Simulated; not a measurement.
# Hf12, PBE: a self-consistent calculation at fixed positions

Program: an electronic-structure code (development build), plane waves with its own PAW datasets. The cell is a slab in vacuum. It was generated, and needn't be a real material.

## Input

Lengths are in Å, energies in eV and positions fractional. Keys for the starting density, mixing and convergence are left out.

```yaml
crystal:
  lattice:
    - [4.956324, 0.0, 0.0]
    - [0.004536, -3.175483, 0.0]
    - [0.0, 0.0, 31.62543458]
  atoms:
    - { symbol: Hf, position: [0.228348, 0.517319, 0.26877101] }
    - { symbol: Hf, position: [0.244772, 0.001391, 0.35563036] }
    - { symbol: Hf, position: [0.252324, 0.554779, 0.44425299] }
    - { symbol: Hf, position: [0.251466, 0.023417, 0.53268589] }
    - { symbol: Hf, position: [0.258946, 0.493982, 0.61892301] }
    - { symbol: Hf, position: [0.229959, 0.055436, 0.70602963] }
    - { symbol: Hf, position: [0.76451, 0.024829, 0.29937441] }
    - { symbol: Hf, position: [0.736934, 0.49985, 0.38566728] }
    - { symbol: Hf, position: [0.758541, 0.01198, 0.47221731] }
    - { symbol: Hf, position: [0.731997, 0.53096, 0.55904249] }
    - { symbol: Hf, position: [0.742763, 0.013623, 0.64514833] }
    - { symbol: Hf, position: [0.737772, 0.506902, 0.73122899] }
kpoints:
  mp_grid: { grid: [4, 6, 1], shift: [0.5, 0.0, 0.0] }
magnetization:
  spin_polarized: false
scf:
  occupations: { method: fermi_dirac }
  lower_state_search: "off"
hamiltonian:
  pseudopotentials: { kind: paw }
  xc: pbe
efield:
  axis: 3
  dipole_correction: true
basis:
  ecutwfc: 420
```

## Result

- Free energy: -188652.3864 eV per cell, -15721.0322 eV per atom (its zero depends on the PAW datasets)
- Energy extrapolated to zero smearing: -188652.1554 eV per cell
- Valence electrons: 312
- k-points at the start of the run: 12
- Spin: not polarised

Electrons near each atom are the smooth valence density's integral over a sphere (radii in Å: Hf 1.40). The spheres may overlap, only waves up to 11 Å⁻¹ are summed, and the values aren't ionic charges.

| Atom | Electrons |
|---|---|
| Hf 1 | 23.93 |
| Hf 2 | 24.05 |
| Hf 3 | 24.05 |
| Hf 4 | 24.06 |
| Hf 5 | 24.07 |
| Hf 6 | 24.02 |
| Hf 7 | 24.04 |
| Hf 8 | 24.05 |
| Hf 9 | 24.06 |
| Hf 10 | 24.08 |
| Hf 11 | 24.07 |
| Hf 12 | 23.96 |

Long-wave Fourier components of the smooth valence density, as its integral over the cell times exp(-iG·r), in electrons:

| h k l | d, Å | Re | Im |
|---|---|---|---|
| 0 0 1 | 31.625 | -191 | 2.17 |
| 0 0 2 | 15.813 | -13.6 | -0.90 |
| 0 0 3 | 10.542 | 65.4 | -0.89 |
| 0 0 4 | 7.906 | 13.1 | -0.55 |
| 0 0 5 | 6.325 | -40.8 | 2.46 |
| 0 0 6 | 5.271 | -15.3 | -0.27 |
| 1 0 0 | 4.956 | 0.94 | 0.04 |
| 1 0 1 | 4.897 | -11.2 | -6.81 |
| 1 0 -1 | 4.897 | 16.3 | 5.07 |
| 1 0 2 | 4.729 | -8.76 | 5.26 |
| 1 0 -2 | 4.729 | -4.50 | -2.48 |
| 0 0 7 | 4.518 | 34.0 | -3.42 |
| 1 0 3 | 4.485 | 17.7 | 1.13 |
| 1 0 -3 | 4.485 | -12.8 | -0.57 |

This state isn't known to be the ground state.
